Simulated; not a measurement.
# Ga4O12Mn4, PBE +U: a self-consistent calculation at fixed positions

Program: an electronic-structure code (development build), plane waves with its own PAW datasets. The cell is a known structure type with other elements put in, at an estimated volume. It was generated, and needn't be a real material.

## Input

Lengths are in Å, energies in eV and positions fractional. Keys for the starting density, mixing and convergence are left out.

```yaml
crystal:
  lattice:
    - [10.28430841, 0.0, 0.0]
    - [-2.5710771, 4.45323738, 0.0]
    - [0.0, 0.0, 4.34021665]
  atoms:
    - { symbol: Ga, position: [0.16665, 0.6667, 0.75] }
    - { symbol: Ga, position: [0.66665, 0.6667, 0.75] }
    - { symbol: Ga, position: [0.3333, 0.3333, 0.25] }
    - { symbol: Ga, position: [0.8333, 0.3333, 0.25] }
    - { symbol: O, position: [0.079, 0.316, 0.25] }
    - { symbol: O, position: [0.579, 0.316, 0.25] }
    - { symbol: O, position: [0.421, 0.158, 0.75] }
    - { symbol: O, position: [0.921, 0.158, 0.75] }
    - { symbol: O, position: [0.342, 0.842, 0.25] }
    - { symbol: O, position: [0.842, 0.842, 0.25] }
    - { symbol: O, position: [0.421, 0.684, 0.75] }
    - { symbol: O, position: [0.921, 0.684, 0.75] }
    - { symbol: O, position: [0.079, 0.842, 0.25] }
    - { symbol: O, position: [0.579, 0.842, 0.25] }
    - { symbol: O, position: [0.158, 0.158, 0.75] }
    - { symbol: O, position: [0.658, 0.158, 0.75] }
    - { symbol: Mn, position: [0.0, 0.0, 0.0], spin: 4.5 }
    - { symbol: Mn, position: [0.5, 0.0, 0.0], spin: 4.5 }
    - { symbol: Mn, position: [0.0, 0.0, 0.5], spin: -4.5 }
    - { symbol: Mn, position: [0.5, 0.0, 0.5], spin: -4.5 }
kpoints:
  mp_grid: { grid: [2, 4, 4], shift: [0.0, 0.0, 0.0] }
magnetization:
  spin_polarized: true
scf:
  occupations: { method: fermi_dirac, width: 0.0232 }
hamiltonian:
  pseudopotentials: { kind: paw }
  xc: pbe
  hubbard:
    projectors: all-electron-ortho-atomic
    sites: [{ species: Mn, l: d, u_eff: 6.2 }]
basis:
  ecutwfc: 420
```

## Result

- Free energy: -37503.4224 eV per cell, -1875.1711 eV per atom (its zero depends on the PAW datasets)
- Energy extrapolated to zero smearing: -37503.4128 eV per cell
- Valence electrons: 184
- k-points at the start of the run: 20
- Spin: collinear
- Total spin moment of the cell: about 0.0 μB

Electrons near each atom are the smooth valence density's integral over a sphere (radii in Å: Ga 1.40, O 0.95, Mn 1.40). The spheres may overlap, only waves up to 11 Å⁻¹ are summed, and the values aren't ionic charges. The spin moments are the program's own, from other spheres that don't overlap.

| Atom | Electrons | Spin moment, μB |
|---|---|---|
| Ga 1 | 11.43 | 0.00 |
| Ga 2 | 11.43 | 0.00 |
| Ga 3 | 11.43 | 0.00 |
| Ga 4 | 11.43 | 0.00 |
| O 5 | 5.80 | 0.00 |
| O 6 | 5.80 | 0.00 |
| O 7 | 5.80 | 0.00 |
| O 8 | 5.80 | 0.00 |
| O 9 | 5.80 | 0.00 |
| O 10 | 5.80 | 0.00 |
| O 11 | 5.80 | 0.00 |
| O 12 | 5.80 | 0.00 |
| O 13 | 5.80 | 0.00 |
| O 14 | 5.80 | 0.00 |
| O 15 | 5.80 | 0.00 |
| O 16 | 5.80 | 0.00 |
| Mn 17 | 18.10 | 2.34 |
| Mn 18 | 18.10 | 2.34 |
| Mn 19 | 18.10 | -2.34 |
| Mn 20 | 18.10 | -2.34 |

Long-wave Fourier components of the smooth valence density, as its integral over the cell times exp(-iG·r), in electrons:

| h k l | d, Å | Re | Im |
|---|---|---|---|
| 0 1 0 | 4.453 | 42.4 | 0.00 |
| 2 0 0 | 4.453 | 42.4 | -0.01 |
| 2 -1 0 | 4.453 | 42.4 | -0.01 |
| 0 1 1 | 3.108 | -17.7 | 0.00 |
| 0 1 -1 | 3.108 | 17.7 | 0.00 |
| 2 0 1 | 3.108 | 17.7 | 0.01 |
| 2 0 -1 | 3.108 | -17.7 | -0.01 |
| 2 -1 1 | 3.108 | -17.7 | -0.01 |
| 2 -1 -1 | 3.108 | 17.7 | 0.01 |
| 2 1 0 | 2.571 | 54.3 | 0.01 |
| 2 -2 0 | 2.571 | 54.3 | 0.01 |
| 4 -1 0 | 2.571 | 54.3 | 0.02 |
| 0 2 0 | 2.227 | -2.42 | 0.00 |
| 4 0 0 | 2.227 | -2.41 | -0.01 |

This state isn't known to be the ground state.
